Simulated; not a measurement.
# SrF6Cr, PBEsol with spin-orbit coupling: a self-consistent calculation at fixed positions

Program: an electronic-structure code (development build), plane waves with its own PAW datasets. The cell is a known structure type with other elements put in, then strained and with its atoms displaced. It was generated, and needn't be a real material.

## Input

Lengths are in Å, energies in eV and positions fractional. Keys for the starting density, mixing and convergence are left out.

```yaml
crystal:
  lattice:
    - [3.493718, 2.104274, 2.251651]
    - [-3.5503, 2.022289, 2.411696]
    - [-0.099291, -4.158026, 2.359651]
  atoms:
    - { symbol: Sr, position: [0.500498, 0.504339, 0.50303] }
    - { symbol: F, position: [0.260388, 0.885268, 0.256685] }
    - { symbol: F, position: [0.268264, 0.258884, 0.905643] }
    - { symbol: F, position: [0.894925, 0.256026, 0.267041] }
    - { symbol: F, position: [0.735623, 0.092148, 0.739796] }
    - { symbol: F, position: [0.104919, 0.737877, 0.738469] }
    - { symbol: F, position: [0.747015, 0.737684, 0.110406] }
    - { symbol: Cr, position: [0.002485, 8.6e-05, 0.990544], spin: 3, spin_axis: [-0.02076, -0.86953, 0.49345] }
kpoints:
  mp_grid: { grid: [4, 4, 4], shift: [0.0, 0.5, 0.5] }
magnetization:
  noncollinear: true
  spin_orbit: true
scf:
  occupations: { method: cold, width: 0.0302 }
hamiltonian:
  pseudopotentials: { kind: paw_fr }
  xc: pbesol
basis:
  ecutwfc: 420
```

## Result

- Free energy: -11651.8438 eV per cell, -1456.4805 eV per atom (its zero depends on the PAW datasets)
- Energy extrapolated to zero smearing: -11651.8436 eV per cell
- Valence electrons: 66
- k-points at the start of the run: 64
- Spin: spinor wavefunctions
- Total spin moment of the cell: about (0.9, -0.3, 1.8) μB

Electrons near each atom are the smooth valence density's integral over a sphere (radii in Å: Sr 1.40, F 0.96, Cr 1.40). The spheres may overlap, only waves up to 11 Å⁻¹ are summed, and the values aren't ionic charges. The spin moments are the program's own, under a smooth weight round each atom that overlaps its neighbours', so an atom can show some of a neighbour's spin and they needn't add up to the total.

| Atom | Electrons | Spin moment (x, y, z), μB |
|---|---|---|
| Sr 1 | 7.91 | 0.00, 0.00, 0.00 |
| F 2 | 6.74 | 0.07, -0.02, 0.14 |
| F 3 | 6.73 | 0.08, -0.03, 0.16 |
| F 4 | 6.70 | 0.06, -0.02, 0.12 |
| F 5 | 6.76 | 0.10, -0.03, 0.19 |
| F 6 | 6.72 | 0.08, -0.03, 0.16 |
| F 7 | 6.72 | 0.06, -0.02, 0.13 |
| Cr 8 | 16.01 | 0.77, -0.25, 1.53 |

Long-wave Fourier components of the smooth valence density, as its integral over the cell times exp(-iG·r), in electrons:

| h k l | d, Å | Re | Im |
|---|---|---|---|
| 0 0 1 | 4.674 | 12.9 | 0.23 |
| 0 1 0 | 4.670 | 13.1 | 0.90 |
| 1 0 0 | 4.543 | 12.8 | -0.11 |
| 1 0 -1 | 3.609 | 11.6 | -0.79 |
| 0 1 -1 | 3.538 | 12.0 | -1.12 |
| 1 -1 0 | 3.519 | 11.6 | -0.11 |
| 0 1 1 | 3.110 | 15.4 | 0.58 |
| 1 1 0 | 3.045 | 15.2 | 0.71 |
| 1 0 1 | 2.993 | 14.7 | -0.63 |
| 1 -1 -1 | 2.877 | 13.9 | -1.52 |
| 1 1 -1 | 2.835 | 13.6 | 0.20 |
| 1 -1 1 | 2.750 | 13.8 | -0.47 |
| 1 1 1 | 2.339 | -19.8 | 0.42 |
| 0 0 2 | 2.337 | -4.87 | 0.64 |

This state isn't known to be the ground state.
